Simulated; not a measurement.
# LiCoO2, ωPBEh: a self-consistent calculation at fixed positions

Program: an electronic-structure code (development build), plane waves with its own PAW datasets. The cell is strained, with displaced atoms. It was generated, and needn't be a real material.

## Input

Lengths are in Å, energies in eV and positions fractional. Keys for the starting density, mixing and convergence are left out.

```yaml
crystal:
  lattice:
    - [1.41426, 2.445919, 0.019402]
    - [-1.425077, 2.452164, -0.002486]
    - [0.040024, -1.616444, 4.768986]
  atoms:
    - { symbol: Li, position: [0.964855, 0.039055, 0.970173] }
    - { symbol: Co, position: [0.505587, 0.5226, 0.48335], spin: 3.0 }
    - { symbol: O, position: [0.198363, 0.256495, 0.730489] }
    - { symbol: O, position: [0.730435, 0.831061, 0.294513] }
kpoints:
  mp_grid: { grid: [5, 5, 2], shift: [0, 0, 0] }
magnetization:
  spin_polarized: true
scf:
  occupations: { method: fermi_dirac, width: 0.0332 }
hamiltonian:
  pseudopotentials: { kind: paw }
  xc: wpbeh
basis:
  ecutwfc: 420
```

## Result

The hybrid ran on the mesh above. Its free energy and density were then corrected to a 7×7×4 mesh, by adding the change that a PBE run showed between the two meshes.

- Free energy: -6465.9209 eV per cell, -1616.4802 eV per atom (its zero depends on the PAW datasets)
- Valence electrons: 32
- k-points at the start of the run: 26
- Spin: collinear, with every site's spin moment under 0.01 μB

Electrons near each atom are the smooth valence density's integral over a sphere (radii in Å: Li 1.40, Co 1.39, O 0.95). The spheres may overlap, only waves up to 11 Å⁻¹ are summed, and the values aren't ionic charges.

| Atom | Electrons |
|---|---|
| Li 1 | 3.48 |
| Co 2 | 17.81 |
| O 3 | 5.75 |
| O 4 | 5.82 |

Long-wave Fourier components of the smooth valence density, as its integral over the cell times exp(-iG·r), in electrons:

| h k l | d, Å | Re | Im |
|---|---|---|---|
| 0 0 1 | 4.774 | -14.5 | -0.88 |
| 1 0 0 | 2.423 | -8.63 | 0.91 |
| 0 1 0 | 2.421 | -7.60 | 0.69 |
| 1 1 -1 | 2.411 | -9.97 | 2.66 |
| 0 0 2 | 2.387 | 5.38 | 3.98 |
| 0 1 -1 | 2.334 | 4.73 | -1.90 |
| 1 1 0 | 2.322 | 5.30 | -1.58 |
| 1 0 -1 | 2.308 | 5.29 | -3.62 |
| 1 0 1 | 2.039 | 16.9 | 2.14 |
| 0 1 1 | 2.019 | 16.3 | -2.37 |
| 1 1 -2 | 2.015 | 16.3 | -3.59 |
| 0 1 -2 | 1.876 | -6.46 | 2.17 |
| 1 1 1 | 1.868 | -4.80 | 0.55 |
| 1 0 -2 | 1.847 | -5.75 | 2.53 |

This state isn't known to be the ground state. A hybrid can settle in a wrong state on a partly filled d or f shell, so these values are doubtful.
